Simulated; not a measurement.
# P2Zn2K2, r2SCAN: a self-consistent calculation at fixed positions

Program: an electronic-structure code (development build), plane waves with its own PAW datasets. The cell is strained, with displaced atoms. It was generated, and needn't be a real material.

## Input

Lengths are in Å, energies in eV and positions fractional. Keys for the starting density, mixing and convergence are left out.

```yaml
crystal:
  lattice:
    - [2.073578, 3.573288, 0.023869]
    - [-2.107704, 3.59299, -0.009022]
    - [0.081542, 0.021252, 10.232006]
  atoms:
    - { symbol: P, position: [0.322526, 0.363867, 0.249144] }
    - { symbol: P, position: [0.684219, 0.690114, 0.75371] }
    - { symbol: Zn, position: [0.319758, 0.333172, 0.753539] }
    - { symbol: Zn, position: [0.622368, 0.665156, 0.249996] }
    - { symbol: K, position: [0.991744, 0.018901, 0.001344] }
    - { symbol: K, position: [0.998151, 0.979042, 0.502221] }
kpoints:
  mp_grid: { grid: [5, 5, 2], shift: [0.0, 0.0, 0.0] }
magnetization:
  spin_polarized: false
scf:
  occupations: { method: cold, width: 0.2293 }
  lower_state_search: "off"
hamiltonian:
  pseudopotentials: { kind: paw }
  xc: r2scan
basis:
  ecutwfc: 500
```

## Result

- Free energy: -11257.7011 eV per cell, -1876.2835 eV per atom (its zero depends on the PAW datasets)
- Energy extrapolated to zero smearing: -11257.7011 eV per cell
- Valence electrons: 52
- k-points at the start of the run: 26
- Spin: not polarised

Electrons near each atom are the smooth valence density's integral over a sphere (radii in Å: P 1.39, Zn 1.40, K 1.40). The spheres may overlap, only waves up to 11 Å⁻¹ are summed, and the values aren't ionic charges.

| Atom | Electrons |
|---|---|
| P 1 | 4.60 |
| P 2 | 4.53 |
| Zn 3 | 11.36 |
| Zn 4 | 11.40 |
| K 5 | 7.82 |
| K 6 | 7.82 |

Long-wave Fourier components of the smooth valence density, as the integral over the cell of the density times exp(-iG·r), in electrons:

| h k l | d, Å | Re | Im |
|---|---|---|---|
| 0 0 1 | 10.231 | 0.40 | 0.04 |
| 0 0 2 | 5.115 | -14.2 | 0.28 |
| 0 1 0 | 3.626 | -0.34 | 0.51 |
| 1 0 0 | 3.596 | -1.01 | -1.49 |
| 1 1 0 | 3.583 | 1.39 | -0.37 |
| 0 1 -1 | 3.430 | -11.6 | -2.34 |
| 0 0 3 | 3.410 | -0.78 | 0.12 |
| 1 0 1 | 3.410 | 9.92 | 2.85 |
| 0 1 1 | 3.405 | 11.4 | -0.73 |
| 1 1 1 | 3.386 | -12.3 | -4.78 |
| 1 1 -1 | 3.377 | 12.1 | 2.71 |
| 1 0 -1 | 3.376 | -10.2 | -2.67 |
| 0 1 -2 | 2.975 | 20.0 | 0.21 |
| 1 0 2 | 2.964 | 21.3 | 1.63 |

This state isn't known to be the ground state.
